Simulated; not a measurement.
# As4Er2Ni8, r2SCAN: a self-consistent calculation at fixed positions

Program: an electronic-structure code (development build), plane waves with its own PAW datasets. The cell matches entry 1529069 of the Crystallography Open Database, at 0.998 times its volume per atom.

## Input

Lengths are in Å, energies in eV and positions fractional. Keys for the starting density, mixing and convergence are left out.

```yaml
crystal:
  lattice:
    - [7.21136606, 0.0, 0.0]
    - [0.0, 7.21136606, 0.0]
    - [0.0, 0.0, 3.75478308]
  atoms:
    - { symbol: As, position: [0.216, 0.784, 0.0] }
    - { symbol: As, position: [0.716, 0.716, 0.5] }
    - { symbol: As, position: [0.784, 0.216, 0.0] }
    - { symbol: As, position: [0.284, 0.284, 0.5] }
    - { symbol: Er, position: [0.0, 0.0, 0.5] }
    - { symbol: Er, position: [0.5, 0.5, 0.0] }
    - { symbol: Ni, position: [0.3482, 0.0926, 0.0] }
    - { symbol: Ni, position: [0.4074, 0.8482, 0.5] }
    - { symbol: Ni, position: [0.6518, 0.9074, 0.0] }
    - { symbol: Ni, position: [0.5926, 0.1518, 0.5] }
    - { symbol: Ni, position: [0.8482, 0.4074, 0.5] }
    - { symbol: Ni, position: [0.9074, 0.6518, 0.0] }
    - { symbol: Ni, position: [0.1518, 0.5926, 0.5] }
    - { symbol: Ni, position: [0.0926, 0.3482, 0.0] }
kpoints:
  mp_grid: { grid: [3, 3, 5], shift: [0.5, 0.5, 0.5] }
magnetization:
  spin_polarized: false
scf:
  occupations: { method: fermi_dirac, width: 0.0313 }
  lower_state_search: standard
hamiltonian:
  pseudopotentials: { kind: paw }
  xc: r2scan
basis:
  ecutwfc: 500
```

## Result

- Free energy: -90422.2139 eV per cell, -6458.7296 eV per atom (its zero depends on the PAW datasets)
- Energy extrapolated to zero smearing: -90422.1193 eV per cell
- Valence electrons: 248
- k-points at the start of the run: 9
- Spin: not polarised

Electrons near each atom are the smooth valence density's integral over a sphere (radii in Å: As 1.40, Er 1.40, Ni 1.38). The spheres may overlap, only waves up to 11 Å⁻¹ are summed, and the values aren't ionic charges.

| Atom | Electrons |
|---|---|
| As 1 | 14.54 |
| As 2 | 14.54 |
| As 3 | 14.54 |
| As 4 | 14.54 |
| Er 5 | 20.12 |
| Er 6 | 20.12 |
| Ni 7 | 17.92 |
| Ni 8 | 17.92 |
| Ni 9 | 17.92 |
| Ni 10 | 17.92 |
| Ni 11 | 17.92 |
| Ni 12 | 17.92 |
| Ni 13 | 17.92 |
| Ni 14 | 17.92 |

Long-wave Fourier components of the smooth valence density, as the integral over the cell of the density times exp(-iG·r), in electrons:

| h k l | d, Å | Re | Im |
|---|---|---|---|
| 1 1 0 | 5.099 | -23.2 | 0.00 |
| 1 -1 0 | 5.099 | -23.2 | 0.00 |
| 0 2 0 | 3.606 | -4.56 | 0.00 |
| 2 0 0 | 3.606 | -4.56 | 0.00 |
| 0 1 1 | 3.330 | -7.12 | 0.00 |
| 0 1 -1 | 3.330 | -7.12 | 0.00 |
| 1 0 1 | 3.330 | -7.12 | 0.00 |
| 1 0 -1 | 3.330 | -7.12 | 0.00 |
| 1 2 0 | 3.225 | 4.01 | 0.00 |
| 1 -2 0 | 3.225 | -4.01 | 0.00 |
| 2 1 0 | 3.225 | 4.01 | 0.00 |
| 2 -1 0 | 3.225 | -4.01 | 0.00 |
| 1 1 1 | 3.023 | -10.5 | 0.00 |
| 1 1 -1 | 3.023 | -10.5 | 0.00 |

This state isn't known to be the ground state. Spin polarisation was switched off, and a magnetic state may lie much lower.
